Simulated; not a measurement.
# HgBO6H3, PBE with spin-orbit coupling: a self-consistent calculation at fixed positions

Program: an electronic-structure code (development build), plane waves with its own PAW datasets. The cell is a known structure type with other elements put in, then strained and with its atoms displaced. It was generated, and needn't be a real material.

## Input

Lengths are in Å, energies in eV and positions fractional. Keys for the starting density, mixing and convergence are left out.

```yaml
crystal:
  lattice:
    - [4.318591, -0.007835, -0.033363]
    - [2.093957, 4.243514, 0.019354]
    - [1.142214, 1.787239, 4.593811]
  atoms:
    - { symbol: Hg, position: [0.993574, 0.987485, 0.011185] }
    - { symbol: B, position: [0.515056, 0.517773, 0.486301] }
    - { symbol: O, position: [0.78374, 0.428348, 0.722983] }
    - { symbol: O, position: [0.508566, 0.908177, 0.308498] }
    - { symbol: O, position: [0.505056, 0.100662, 0.670298] }
    - { symbol: H, position: [0.689205, 0.116906, 0.703363] }
    - { symbol: O, position: [0.261815, 0.582835, 0.245622] }
    - { symbol: O, position: [0.880451, 0.340842, 0.248305] }
    - { symbol: H, position: [0.923096, 0.301106, 0.449155] }
    - { symbol: O, position: [0.187707, 0.670966, 0.702899] }
    - { symbol: H, position: [0.214272, 0.573784, 0.893206] }
kpoints:
  mp_grid: { grid: [5, 5, 4], shift: [0.0, 0.0, 0.0] }
magnetization:
  noncollinear: true
  spin_orbit: true
scf:
  occupations: { method: fermi_dirac }
hamiltonian:
  pseudopotentials: { kind: paw_fr }
  xc: pbe
basis:
  ecutwfc: 420
```

## Result

- Free energy: -17445.8125 eV per cell, -1585.9830 eV per atom (its zero depends on the PAW datasets)
- Energy extrapolated to zero smearing: -17445.7135 eV per cell
- Valence electrons: 62
- k-points at the start of the run: 51
- Spin: spinor wavefunctions, with every site's spin moment under 0.01 μB

Electrons near each atom are the smooth valence density's integral over a sphere (radii in Å: Hg 1.40, B 1.15, O 0.95, H 0.66). The spheres may overlap, only waves up to 11 Å⁻¹ are summed, and the values aren't ionic charges.

| Atom | Electrons |
|---|---|
| Hg 1 | 19.28 |
| B 2 | 3.58 |
| O 3 | 5.70 |
| O 4 | 5.41 |
| O 5 | 5.80 |
| H 6 | 1.38 |
| O 7 | 5.76 |
| O 8 | 5.71 |
| H 9 | 1.04 |
| O 10 | 5.87 |
| H 11 | 1.33 |

Long-wave Fourier components of the smooth valence density, as its integral over the cell times exp(-iG·r), in electrons:

| h k l | d, Å | Re | Im |
|---|---|---|---|
| 0 0 1 | 4.587 | 6.92 | -0.87 |
| 0 1 0 | 3.946 | 7.03 | 0.84 |
| 1 0 0 | 3.873 | 9.75 | 0.18 |
| 0 1 1 | 3.757 | 14.7 | 0.72 |
| 1 1 0 | 3.551 | 15.4 | 0.84 |
| 1 1 1 | 3.505 | 8.96 | 2.11 |
| 1 0 1 | 3.020 | 14.6 | -1.38 |
| 1 0 -1 | 2.902 | 17.3 | 1.03 |
| 0 1 -1 | 2.559 | 8.49 | 1.64 |
| 1 1 -1 | 2.410 | 15.2 | 1.06 |
| 0 1 2 | 2.408 | 12.7 | 0.37 |
| 1 1 2 | 2.367 | 12.6 | -0.42 |
| 1 2 1 | 2.347 | 3.08 | 1.37 |
| 1 -1 0 | 2.341 | -7.26 | 2.10 |

A later search on this cell and these settings reached a state 9.6 meV per atom lower, so the state above isn't the ground state.
